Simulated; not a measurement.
# O4Ca2Co2Cl2, LDA: a self-consistent calculation at fixed positions

Program: an electronic-structure code (development build), plane waves with its own PAW datasets. The cell is a known structure type with other elements put in, at an estimated volume. It was generated, and needn't be a real material.

## Input

Lengths are in Å, energies in eV and positions fractional. Keys for the starting density, mixing and convergence are left out.

```yaml
crystal:
  lattice:
    - [0.0, 3.77777531, 0.0]
    - [4.93390451, -1.88888815, 0.0]
    - [2.01146826, 0.0, -8.35908761]
  atoms:
    - { symbol: O, position: [0.6815, 0.363, 0.9461] }
    - { symbol: O, position: [0.3185, 0.637, 0.0539] }
    - { symbol: Ca, position: [0.6079, 0.2158, 0.7065] }
    - { symbol: Ca, position: [0.3921, 0.7842, 0.2935] }
    - { symbol: Co, position: [0.1372, 0.2744, 0.9999] }
    - { symbol: Co, position: [0.8628, 0.7256, 0.0001] }
    - { symbol: Cl, position: [0.3354, 0.6708, 0.6245] }
    - { symbol: Cl, position: [0.6646, 0.3292, 0.3755] }
    - { symbol: O, position: [0.0253, 0.0506, 0.8367] }
    - { symbol: O, position: [0.9747, 0.9494, 0.1633] }
kpoints:
  mp_grid: { grid: [5, 4, 2], shift: [0.0, 0.5, 0.0] }
magnetization:
  spin_polarized: false
scf:
  occupations: { method: fermi_dirac }
  lower_state_search: "off"
hamiltonian:
  pseudopotentials: { kind: paw }
  xc: lda
basis:
  ecutwfc: 420
```

## Result

- Free energy: -17987.1088 eV per cell, -1798.7109 eV per atom (its zero depends on the PAW datasets)
- Energy extrapolated to zero smearing: -17986.9470 eV per cell
- Valence electrons: 92
- k-points at the start of the run: 20
- Spin: not polarised

Electrons near each atom are the smooth valence density's integral over a sphere (radii in Å: O 0.95, Ca 1.40, Co 1.39, Cl 1.28). The spheres may overlap, only waves up to 11 Å⁻¹ are summed, and the values aren't ionic charges.

| Atom | Electrons |
|---|---|
| O 1 | 5.59 |
| O 2 | 5.59 |
| Ca 3 | 8.61 |
| Ca 4 | 8.61 |
| Co 5 | 17.26 |
| Co 6 | 17.26 |
| Cl 7 | 6.22 |
| Cl 8 | 6.22 |
| O 9 | 5.64 |
| O 10 | 5.64 |

Long-wave Fourier components of the smooth valence density, as its integral over the cell times exp(-iG·r), in electrons:

| h k l | d, Å | Re | Im |
|---|---|---|---|
| 0 0 1 | 8.359 | 35.3 | 0.00 |
| 0 1 0 | 4.797 | -3.18 | 0.00 |
| 0 1 1 | 4.657 | 10.0 | 0.00 |
| 0 0 2 | 4.179 | 19.5 | 0.00 |
| 0 1 -1 | 3.795 | -15.0 | 0.00 |
| 0 1 2 | 3.595 | -7.16 | 0.00 |
| 1 0 0 | 3.515 | 8.69 | 0.00 |
| 1 -1 0 | 3.515 | 8.69 | 0.00 |
| 1 0 1 | 3.344 | 19.6 | 0.00 |
| 1 -1 -1 | 3.344 | 19.6 | 0.00 |
| 1 0 -1 | 3.145 | 26.9 | 0.00 |
| 1 -1 1 | 3.145 | 26.9 | 0.00 |
| 0 1 -2 | 2.839 | -20.6 | 0.00 |
| 1 0 2 | 2.812 | 10.4 | 0.00 |

This state isn't known to be the ground state.
